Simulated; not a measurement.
# CeSn, a composed functional: a self-consistent calculation at fixed positions

Program: an electronic-structure code (development build), plane waves with its own PAW datasets. The cell is a known structure type with other elements put in, then strained and with its atoms displaced. It was generated, and needn't be a real material.

## Input

Lengths are in Å, energies in eV and positions fractional. Keys for the starting density, mixing and convergence are left out.

```yaml
crystal:
  lattice:
    - [3.942757, -0.001025, -0.007282]
    - [-0.001025, 3.972637, -0.009361]
    - [-0.007282, -0.009361, 3.915399]
  atoms:
    - { symbol: Ce, position: [0.480615, 0.476705, 0.447562] }
    - { symbol: Sn, position: [0.017514, 0.932404, 0.043479] }
kpoints:
  mp_grid: { grid: [3, 3, 3], shift: [0, 0, 0] }
magnetization:
  spin_polarized: false
scf:
  occupations: { method: fermi_dirac }
hamiltonian:
  pseudopotentials: { kind: paw }
  xc: { exchange: pbesol, correlation: pbesol, exx: { coeff: 0.276 } }
basis:
  ecutwfc: 420
```

## Result

The hybrid ran on the mesh above. Its free energy and density were then corrected to a 5×5×5 mesh, by adding the change that a PBEsol run showed between the two meshes.

- Free energy: -12492.1755 eV per cell, -6246.0878 eV per atom (its zero depends on the PAW datasets)
- Valence electrons: 26
- k-points at the start of the run: 14
- Spin: not polarised

Electrons near each atom are the smooth valence density's integral over a sphere (radii in Å: Ce 1.40, Sn 1.40). The spheres may overlap, only waves up to 11 Å⁻¹ are summed, and the values aren't ionic charges.

| Atom | Electrons |
|---|---|
| Ce 1 | 9.26 |
| Sn 2 | 12.31 |

Long-wave Fourier components of the smooth valence density, as its integral over the cell times exp(-iG·r), in electrons:

| h k l | d, Å | Re | Im |
|---|---|---|---|
| 0 1 0 | 3.973 | 2.65 | 3.26 |
| 1 0 0 | 3.943 | 3.49 | -1.96 |
| 0 0 1 | 3.915 | 3.50 | -4.93 |
| 1 -1 0 | 2.799 | 10.5 | -3.94 |
| 1 1 0 | 2.798 | 11.1 | 3.41 |
| 0 1 -1 | 2.795 | 9.69 | 4.13 |
| 1 0 -1 | 2.783 | 11.3 | 0.41 |
| 0 1 1 | 2.782 | 11.0 | 2.95 |
| 1 0 1 | 2.773 | 10.5 | -1.10 |
| 1 1 -1 | 2.283 | 2.54 | 3.52 |
| 1 -1 1 | 2.278 | 1.74 | -5.13 |
| 1 -1 -1 | 2.276 | 3.52 | -0.70 |
| 1 1 1 | 2.270 | 3.98 | -1.15 |
| 0 2 0 | 1.986 | 4.74 | 4.19 |

This state isn't known to be the ground state.
